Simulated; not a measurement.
# Pt4Cl2, a composed functional: a self-consistent calculation at fixed positions

Program: an electronic-structure code (development build), plane waves with its own PAW datasets. The cell is a known structure type with other elements put in, at an estimated volume. It was generated, and needn't be a real material.

## Input

Lengths are in Å, energies in eV and positions fractional. Keys for the starting density, mixing and convergence are left out.

```yaml
crystal:
  lattice:
    - [1.672621, 2.89706, 0.0]
    - [-1.672621, 2.89706, 0.0]
    - [0.0, -1.931373, 12.000753]
  atoms:
    - { symbol: Pt, position: [0.29, 0.29, 0.87] }
    - { symbol: Pt, position: [0.71, 0.71, 0.13] }
    - { symbol: Pt, position: [0.123, 0.123, 0.369] }
    - { symbol: Pt, position: [0.877, 0.877, 0.631] }
    - { symbol: Cl, position: [0.417, 0.417, 0.251] }
    - { symbol: Cl, position: [0.583, 0.583, 0.749] }
kpoints:
  mp_grid: { grid: [6, 6, 2], shift: [0.0, 0.0, 0.0] }
magnetization:
  spin_polarized: false
scf:
  occupations: { method: fermi_dirac }
  lower_state_search: "off"
hamiltonian:
  pseudopotentials: { kind: paw }
  xc: { exchange: rpbe, correlation: vwn5 }
basis:
  ecutwfc: 420
```

## Result

- Free energy: -52710.8554 eV per cell, -8785.1426 eV per atom (its zero depends on the PAW datasets)
- Energy extrapolated to zero smearing: -52710.7850 eV per cell
- Valence electrons: 86
- k-points at the start of the run: 26
- Spin: not polarised

Electrons near each atom are the smooth valence density's integral over a sphere (radii in Å: Pt 1.40, Cl 1.28). The spheres may overlap, only waves up to 11 Å⁻¹ are summed, and the values aren't ionic charges.

| Atom | Electrons |
|---|---|
| Pt 1 | 16.89 |
| Pt 2 | 16.89 |
| Pt 3 | 16.92 |
| Pt 4 | 16.92 |
| Cl 5 | 6.66 |
| Cl 6 | 6.66 |

Long-wave Fourier components of the smooth valence density, as its integral over the cell times exp(-iG·r), in electrons:

| h k l | d, Å | Re | Im |
|---|---|---|---|
| 0 0 1 | 12.001 | 0.08 | 0.00 |
| 0 0 2 | 6.000 | -15.8 | 0.00 |
| 0 0 3 | 4.000 | 0.48 | 0.00 |
| 0 0 4 | 3.000 | -36.3 | 0.00 |
| 0 1 0 | 2.888 | 4.25 | 0.00 |
| 1 1 -1 | 2.888 | 4.25 | 0.00 |
| 1 0 0 | 2.888 | 4.25 | 0.00 |
| 0 1 -1 | 2.860 | -14.5 | 0.00 |
| 1 1 0 | 2.860 | -14.5 | 0.00 |
| 1 0 -1 | 2.860 | -14.5 | 0.00 |
| 0 1 1 | 2.758 | -12.2 | 0.00 |
| 1 1 -2 | 2.758 | -12.2 | 0.00 |
| 1 0 1 | 2.758 | -12.2 | 0.00 |
| 0 1 -2 | 2.688 | -28.3 | 0.00 |

This state isn't known to be the ground state.
